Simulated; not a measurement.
# Hg2S2Sn2Se4, r2SCAN: a self-consistent calculation at fixed positions

Program: an electronic-structure code (development build), plane waves with its own PAW datasets. The cell is a stack of two films. It was generated, and needn't be a real material.

## Input

Lengths are in Å, energies in eV and positions fractional. Keys for the starting density, mixing and convergence are left out.

```yaml
crystal:
  lattice:
    - [3.888654, 0.035684, 0.000522]
    - [-1.97523, -3.491941, 0.111889]
    - [0.002559, -0.635135, 19.762049]
  atoms:
    - { symbol: Hg, position: [0.937017, 0.198978, 0.072803] }
    - { symbol: Hg, position: [0.605214, 0.537228, 0.252249] }
    - { symbol: S, position: [0.623825, 0.494182, 0.112212] }
    - { symbol: S, position: [0.22803, 0.866427, 0.317277] }
    - { symbol: Sn, position: [0.280184, 0.206539, 0.550606] }
    - { symbol: Sn, position: [0.286736, 0.190499, 0.834131] }
    - { symbol: Se, position: [0.925636, 0.472187, 0.622931] }
    - { symbol: Se, position: [0.96719, 0.532098, 0.897762] }
    - { symbol: Se, position: [0.662832, 0.921919, 0.477542] }
    - { symbol: Se, position: [0.577017, 0.877887, 0.756156] }
kpoints:
  mp_grid: { grid: [5, 5, 1], shift: [0.0, 0.0, 0.5] }
magnetization:
  spin_polarized: false
scf:
  occupations: { method: fermi_dirac }
  lower_state_search: "off"
hamiltonian:
  pseudopotentials: { kind: paw }
  xc: r2scan
basis:
  ecutwfc: 500
```

## Result

- Free energy: -63457.9711 eV per cell, -6345.7971 eV per atom (its zero depends on the PAW datasets)
- Energy extrapolated to zero smearing: -63457.9458 eV per cell
- Valence electrons: 144
- k-points at the start of the run: 13
- Spin: not polarised

Electrons near each atom are the smooth valence density's integral over a sphere (radii in Å: Hg 1.40, S 1.32, Sn 1.40, Se 1.40). The spheres may overlap, only waves up to 11 Å⁻¹ are summed, and the values aren't ionic charges.

| Atom | Electrons |
|---|---|
| Hg 1 | 18.72 |
| Hg 2 | 18.52 |
| S 3 | 5.49 |
| S 4 | 5.14 |
| Sn 5 | 12.22 |
| Sn 6 | 12.25 |
| Se 7 | 15.07 |
| Se 8 | 15.15 |
| Se 9 | 15.03 |
| Se 10 | 15.00 |

Long-wave Fourier components of the smooth valence density, as its integral over the cell times exp(-iG·r), in electrons:

| h k l | d, Å | Re | Im |
|---|---|---|---|
| 0 0 1 | 19.731 | -0.41 | 12.6 |
| 0 0 2 | 9.866 | -2.03 | -7.30 |
| 0 0 3 | 6.577 | -22.7 | 11.5 |
| 0 0 4 | 4.933 | 5.03 | -30.7 |
| 0 0 5 | 3.946 | -22.9 | -26.7 |
| 0 1 0 | 3.468 | -8.84 | -10.6 |
| 0 1 1 | 3.454 | -8.87 | -3.46 |
| 1 -1 0 | 3.418 | 0.46 | 9.06 |
| 1 -1 -1 | 3.385 | -0.51 | 20.9 |
| 0 1 -1 | 3.379 | -12.7 | -17.6 |
| 1 0 0 | 3.366 | 1.81 | 18.5 |
| 1 -1 1 | 3.351 | -4.61 | -20.3 |
| 0 1 2 | 3.340 | -4.22 | -11.3 |
| 1 0 1 | 3.336 | 27.5 | 8.43 |

This state isn't known to be the ground state.
